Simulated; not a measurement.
# C2Ca2Pd, PBEsol with spin-orbit coupling: a self-consistent calculation at fixed positions

Program: an electronic-structure code (development build), plane waves with its own PAW datasets. The cell is a known structure type with other elements put in, then strained and with its atoms displaced. It was generated, and needn't be a real material.

## Input

Lengths are in Å, energies in eV and positions fractional. Keys for the starting density, mixing and convergence are left out.

```yaml
crystal:
  lattice:
    - [5.236401, -0.009841, -0.029284]
    - [-2.626724, 4.657207, 0.027583]
    - [-0.0272, 0.013879, 4.9001]
  atoms:
    - { symbol: C, position: [0.003998, 0.994974, 0.395733] }
    - { symbol: C, position: [0.990081, 0.015415, 0.632159] }
    - { symbol: Ca, position: [0.312589, 0.659735, 0.268608] }
    - { symbol: Ca, position: [0.672581, 0.344766, 0.752339] }
    - { symbol: Pd, position: [0.959126, 0.961235, 0.993287], spin: 1, spin_axis: [-0.00555, 0.00283, 0.99998] }
kpoints:
  mp_grid: { grid: [4, 4, 4], shift: [0.0, 0.0, 0.5] }
magnetization:
  noncollinear: true
  spin_orbit: true
scf:
  occupations: { method: fermi_dirac }
hamiltonian:
  pseudopotentials: { kind: paw_fr }
  xc: pbesol
basis:
  ecutwfc: 420
```

## Result

- Free energy: -10987.9414 eV per cell, -2197.5883 eV per atom (its zero depends on the PAW datasets)
- Energy extrapolated to zero smearing: -10987.8865 eV per cell
- Valence electrons: 46
- k-points at the start of the run: 64
- Spin: spinor wavefunctions, with every site's spin moment under 0.01 μB

Electrons near each atom are the smooth valence density's integral over a sphere (radii in Å: C 1.06, Ca 1.40, Pd 1.40). The spheres may overlap, only waves up to 11 Å⁻¹ are summed, and the values aren't ionic charges.

| Atom | Electrons |
|---|---|
| C 1 | 4.51 |
| C 2 | 4.73 |
| Ca 3 | 8.29 |
| Ca 4 | 8.30 |
| Pd 5 | 17.83 |

Long-wave Fourier components of the smooth valence density, as its integral over the cell times exp(-iG·r), in electrons:

| h k l | d, Å | Re | Im |
|---|---|---|---|
| 0 0 1 | 4.900 | 9.82 | 1.11 |
| 0 1 0 | 4.652 | 12.8 | 3.52 |
| 1 -1 0 | 4.570 | 13.6 | 0.06 |
| 1 0 0 | 4.556 | 14.5 | 3.60 |
| 0 1 1 | 3.383 | 18.8 | 3.21 |
| 0 1 -1 | 3.364 | -1.55 | 1.82 |
| 1 -1 -1 | 3.363 | -0.79 | -2.11 |
| 1 0 -1 | 3.348 | 19.6 | 3.55 |
| 1 0 1 | 3.325 | -2.69 | 4.19 |
| 1 -1 1 | 3.322 | 18.7 | 0.80 |
| 1 -2 0 | 2.673 | 24.2 | -1.29 |
| 1 1 0 | 2.664 | 23.1 | 5.25 |
| 2 -1 0 | 2.618 | 23.5 | 4.05 |
| 0 0 2 | 2.450 | 0.65 | 2.03 |

This state isn't known to be the ground state.
